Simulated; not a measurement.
# Si4Ce2HMn, PBE: a self-consistent calculation at fixed positions

Program: an electronic-structure code (development build), plane waves with its own PAW datasets. The cell is a crystal's, with a point defect. It was generated, and needn't be a real material.

## Input

Lengths are in Å, energies in eV and positions fractional. Keys for the starting density, mixing and convergence are left out.

```yaml
crystal:
  lattice:
    - [4.089123, -0.041561, 0.011317]
    - [2.133129, -8.834277, -0.108671]
    - [-0.011105, -0.052647, -4.060215]
  atoms:
    - { symbol: Si, position: [0.410243, 0.063496, 0.720591] }
    - { symbol: Si, position: [0.512682, 0.944882, 0.29704] }
    - { symbol: Ce, position: [0.135469, 0.838783, 0.801708] }
    - { symbol: Ce, position: [0.934486, 0.204196, 0.272915] }
    - { symbol: Si, position: [0.356237, 0.342359, 0.792422] }
    - { symbol: Si, position: [0.705836, 0.640302, 0.317844] }
    - { symbol: H, position: [0.749887, 0.485127, 0.705843] }
    - { symbol: Mn, position: [0.272799, 0.516458, 0.247217] }
kpoints:
  mp_grid: { grid: [5, 2, 5], shift: [0.0, 0.0, 0.5] }
magnetization:
  spin_polarized: false
scf:
  occupations: { method: fermi_dirac }
  lower_state_search: "off"
hamiltonian:
  pseudopotentials: { kind: paw }
  xc: pbe
basis:
  ecutwfc: 420
```

## Result

- Free energy: -19608.5241 eV per cell, -2451.0655 eV per atom (its zero depends on the PAW datasets)
- Energy extrapolated to zero smearing: -19608.2891 eV per cell
- Valence electrons: 56
- k-points at the start of the run: 26
- Spin: not polarised

Electrons near each atom are the smooth valence density's integral over a sphere (radii in Å: Si 1.40, Ce 1.40, H 0.66, Mn 1.40). The spheres may overlap, only waves up to 11 Å⁻¹ are summed, and the values aren't ionic charges.

| Atom | Electrons |
|---|---|
| Si 1 | 3.95 |
| Si 2 | 3.80 |
| Ce 3 | 9.45 |
| Ce 4 | 9.41 |
| Si 5 | 3.29 |
| Si 6 | 3.32 |
| H 7 | 0.47 |
| Mn 8 | 14.52 |

Long-wave Fourier components of the smooth valence density, as its integral over the cell times exp(-iG·r), in electrons:

| h k l | d, Å | Re | Im |
|---|---|---|---|
| 0 1 0 | 8.810 | -4.19 | -0.18 |
| 0 2 0 | 4.405 | 5.65 | -0.13 |
| 0 0 1 | 4.059 | -0.11 | -11.5 |
| 1 1 0 | 4.001 | 8.42 | 6.16 |
| 1 0 0 | 3.965 | 3.53 | -14.2 |
| 0 1 1 | 3.724 | -5.59 | 14.0 |
| 0 1 -1 | 3.651 | 5.71 | -10.7 |
| 1 2 0 | 3.388 | -4.61 | -10.2 |
| 1 -1 0 | 3.324 | -1.26 | 9.21 |
| 0 2 1 | 3.025 | -9.74 | -5.65 |
| 0 2 -1 | 2.947 | 8.33 | 10.1 |
| 0 3 0 | 2.937 | -15.2 | 6.64 |
| 1 0 -1 | 2.853 | 4.68 | -2.07 |
| 1 1 1 | 2.849 | 6.67 | 0.58 |

This state isn't known to be the ground state.
